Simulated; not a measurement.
# Y2Ge4Rh4, PBE: a self-consistent calculation at fixed positions

Program: an electronic-structure code (development build), plane waves with its own PAW datasets. The cell is strained, with displaced atoms. It was generated, and needn't be a real material.

## Input

Lengths are in Å, energies in eV and positions fractional. Keys for the starting density, mixing and convergence are left out.

```yaml
crystal:
  lattice:
    - [-2.135677, 2.132106, 5.301467]
    - [4.195407, -0.023181, -0.021211]
    - [-0.046362, 8.220832, 0.105009]
  atoms:
    - { symbol: "Y", position: [0.016896, 0.005552, 0.016575] }
    - { symbol: "Y", position: [0.975874, 0.944909, 0.508312] }
    - { symbol: Ge, position: [0.777095, 0.419463, 0.294719] }
    - { symbol: Ge, position: [0.748042, 0.376326, 0.802887] }
    - { symbol: Ge, position: [0.237998, 0.637723, 0.172229] }
    - { symbol: Ge, position: [0.189098, 0.51703, 0.679828] }
    - { symbol: Rh, position: [0.493054, 0.255951, 0.642723] }
    - { symbol: Rh, position: [0.48688, 0.197756, 0.113051] }
    - { symbol: Rh, position: [0.490881, 0.747112, 0.8943] }
    - { symbol: Rh, position: [0.523168, 0.771003, 0.350884] }
kpoints:
  mp_grid: { grid: [4, 5, 3], shift: [0.5, 0.5, 0.5] }
magnetization:
  spin_polarized: false
scf:
  occupations: { method: fermi_dirac }
  lower_state_search: "off"
hamiltonian:
  pseudopotentials: { kind: paw }
  xc: pbe
basis:
  ecutwfc: 420
```

## Result

- Free energy: -50495.0312 eV per cell, -5049.5031 eV per atom (its zero depends on the PAW datasets)
- Energy extrapolated to zero smearing: -50494.9431 eV per cell
- Valence electrons: 146
- k-points at the start of the run: 30
- Spin: not polarised

Electrons near each atom are the smooth valence density's integral over a sphere (radii in Å: Y 1.40, Ge 1.40, Rh 1.40). The spheres may overlap, only waves up to 11 Å⁻¹ are summed, and the values aren't ionic charges.

| Atom | Electrons |
|---|---|
| Y 1 | 8.83 |
| Y 2 | 8.82 |
| Ge 3 | 13.28 |
| Ge 4 | 13.54 |
| Ge 5 | 13.77 |
| Ge 6 | 13.16 |
| Rh 7 | 16.29 |
| Rh 8 | 16.51 |
| Rh 9 | 16.54 |
| Rh 10 | 16.29 |

Long-wave Fourier components of the smooth valence density, as its integral over the cell times exp(-iG·r), in electrons:

| h k l | d, Å | Re | Im |
|---|---|---|---|
| 0 0 1 | 7.592 | 6.35 | -1.36 |
| 1 0 1 | 5.404 | -5.67 | -3.35 |
| 1 0 0 | 5.263 | -34.1 | 0.56 |
| 1 -1 0 | 3.910 | -17.6 | -1.71 |
| 0 1 0 | 3.884 | -17.3 | -0.82 |
| 1 0 2 | 3.861 | -21.9 | -10.1 |
| 0 0 2 | 3.796 | -19.4 | -7.51 |
| 1 0 -1 | 3.710 | -7.15 | -5.34 |
| 1 -1 1 | 3.708 | -5.33 | 5.07 |
| 0 1 1 | 3.665 | 16.4 | -5.28 |
| 1 -1 -1 | 3.283 | -5.85 | -3.78 |
| 0 1 -1 | 3.282 | -8.06 | 7.37 |
| 1 -1 2 | 2.952 | 5.17 | 4.58 |
| 0 1 2 | 2.920 | 5.03 | 6.68 |

This state isn't known to be the ground state.
